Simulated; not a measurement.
# Sn2Lu2Ag2, a composed functional: a self-consistent calculation at fixed positions

Program: an electronic-structure code (development build), plane waves with its own PAW datasets. The cell is strained, with displaced atoms. It was generated, and needn't be a real material.

## Input

Lengths are in Å, energies in eV and positions fractional. Keys for the starting density, mixing and convergence are left out.

```yaml
crystal:
  lattice:
    - [4.548425, -0.023285, -0.011293]
    - [-2.294378, 3.893882, -0.009168]
    - [-0.017621, -0.02669, 7.014254]
  atoms:
    - { symbol: Sn, position: [0.359208, 0.71118, 0.295444] }
    - { symbol: Sn, position: [0.63651, 0.328462, 0.759981] }
    - { symbol: Lu, position: [0.014701, 0.019339, 0.056826] }
    - { symbol: Lu, position: [0.044997, 0.013312, 0.510209] }
    - { symbol: Ag, position: [0.339285, 0.686749, 0.700367] }
    - { symbol: Ag, position: [0.677956, 0.372949, 0.170184] }
kpoints:
  mp_grid: { grid: [5, 5, 3], shift: [0.0, 0.5, 0.5] }
magnetization:
  spin_polarized: false
scf:
  occupations: { method: fermi_dirac }
  lower_state_search: "off"
hamiltonian:
  pseudopotentials: { kind: paw }
  xc: { exchange: r2scan, correlation: pbesol }
basis:
  ecutwfc: 500
```

## Result

- Free energy: -56833.0642 eV per cell, -9472.1774 eV per atom (its zero depends on the PAW datasets)
- Energy extrapolated to zero smearing: -56833.0490 eV per cell
- Valence electrons: 116
- k-points at the start of the run: 38
- Spin: not polarised

Electrons near each atom are the smooth valence density's integral over a sphere (radii in Å: Sn 1.40, Lu 1.40, Ag 1.40). The spheres may overlap, only waves up to 11 Å⁻¹ are summed, and the values aren't ionic charges.

| Atom | Electrons |
|---|---|
| Sn 1 | 12.62 |
| Sn 2 | 12.56 |
| Lu 3 | 23.00 |
| Lu 4 | 23.00 |
| Ag 5 | 18.43 |
| Ag 6 | 18.44 |

Long-wave Fourier components of the smooth valence density, as the integral over the cell of the density times exp(-iG·r), in electrons:

| h k l | d, Å | Re | Im |
|---|---|---|---|
| 0 0 1 | 7.014 | -1.10 | -4.74 |
| 1 -1 0 | 3.942 | 15.8 | -6.48 |
| 1 0 0 | 3.907 | 11.1 | -6.72 |
| 0 1 0 | 3.882 | 15.8 | -0.04 |
| 0 0 2 | 3.507 | -3.35 | -28.4 |
| 1 -1 -1 | 3.437 | 6.91 | -1.41 |
| 1 -1 1 | 3.436 | -5.39 | -15.0 |
| 1 0 -1 | 3.425 | -7.95 | 23.0 |
| 0 1 -1 | 3.408 | 1.04 | -8.14 |
| 1 0 1 | 3.401 | 8.15 | 8.11 |
| 0 1 1 | 3.385 | -8.73 | -16.2 |
| 1 -1 -2 | 2.621 | 46.6 | 5.22 |
| 1 0 -2 | 2.620 | 39.0 | 3.74 |
| 1 -1 2 | 2.620 | 34.6 | -10.7 |

This state isn't known to be the ground state.
